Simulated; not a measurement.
# EuBi2Mg2, r2SCAN: a self-consistent calculation at fixed positions

Program: an electronic-structure code (development build), plane waves with its own PAW datasets. The cell is strained, with displaced atoms. It was generated, and needn't be a real material.

## Input

Lengths are in Å, energies in eV and positions fractional. Keys for the starting density, mixing and convergence are left out.

```yaml
crystal:
  lattice:
    - [4.775109, -0.115389, -0.037741]
    - [-2.487484, 4.243109, 0.148456]
    - [-0.061983, 0.245744, 7.618013]
  atoms:
    - { symbol: Eu, position: [0.993883, 0.981987, 0.001708] }
    - { symbol: Bi, position: [0.63102, 0.321975, 0.253724] }
    - { symbol: Bi, position: [0.333869, 0.662082, 0.750446] }
    - { symbol: Mg, position: [0.661701, 0.337944, 0.634044] }
    - { symbol: Mg, position: [0.342576, 0.662545, 0.385545] }
kpoints:
  mp_grid: { grid: [5, 4, 3], shift: [0.0, 0.5, 0.5] }
magnetization:
  spin_polarized: false
scf:
  occupations: { method: methfessel_paxton, width: 0.2564 }
hamiltonian:
  pseudopotentials: { kind: paw }
  xc: r2scan
basis:
  ecutwfc: 500
```

## Result

- Free energy: -37450.7545 eV per cell, -7490.1509 eV per atom (its zero depends on the PAW datasets)
- Energy extrapolated to zero smearing: -37450.7383 eV per cell
- Valence electrons: 67
- k-points at the start of the run: 30
- Spin: not polarised

Electrons near each atom are the smooth valence density's integral over a sphere (radii in Å: Eu 1.40, Bi 1.40, Mg 1.40). The spheres may overlap, only waves up to 11 Å⁻¹ are summed, and the values aren't ionic charges.

| Atom | Electrons |
|---|---|
| Eu 1 | 14.71 |
| Bi 2 | 13.07 |
| Bi 3 | 13.10 |
| Mg 4 | 8.86 |
| Mg 5 | 8.87 |

Long-wave Fourier components of the smooth valence density, as its integral over the cell times exp(-iG·r), in electrons:

| h k l | d, Å | Re | Im |
|---|---|---|---|
| 0 0 1 | 7.606 | 1.78 | 0.64 |
| 1 -1 0 | 4.229 | -3.73 | -1.38 |
| 0 1 0 | 4.176 | -6.53 | 0.88 |
| 1 0 0 | 4.061 | -8.87 | -0.80 |
| 0 0 2 | 3.803 | -8.18 | 0.26 |
| 1 -1 -1 | 3.767 | 24.4 | 0.34 |
| 0 1 1 | 3.761 | 9.16 | -0.41 |
| 1 -1 1 | 3.629 | 8.16 | -2.83 |
| 1 0 1 | 3.610 | 23.3 | 2.05 |
| 0 1 -1 | 3.567 | 24.1 | 2.21 |
| 1 0 -1 | 3.555 | 10.9 | -0.59 |
| 0 1 2 | 2.904 | 5.20 | 2.54 |
| 1 -1 -2 | 2.892 | 27.8 | 1.39 |
| 1 0 2 | 2.802 | 28.8 | -0.70 |

This state isn't known to be the ground state.
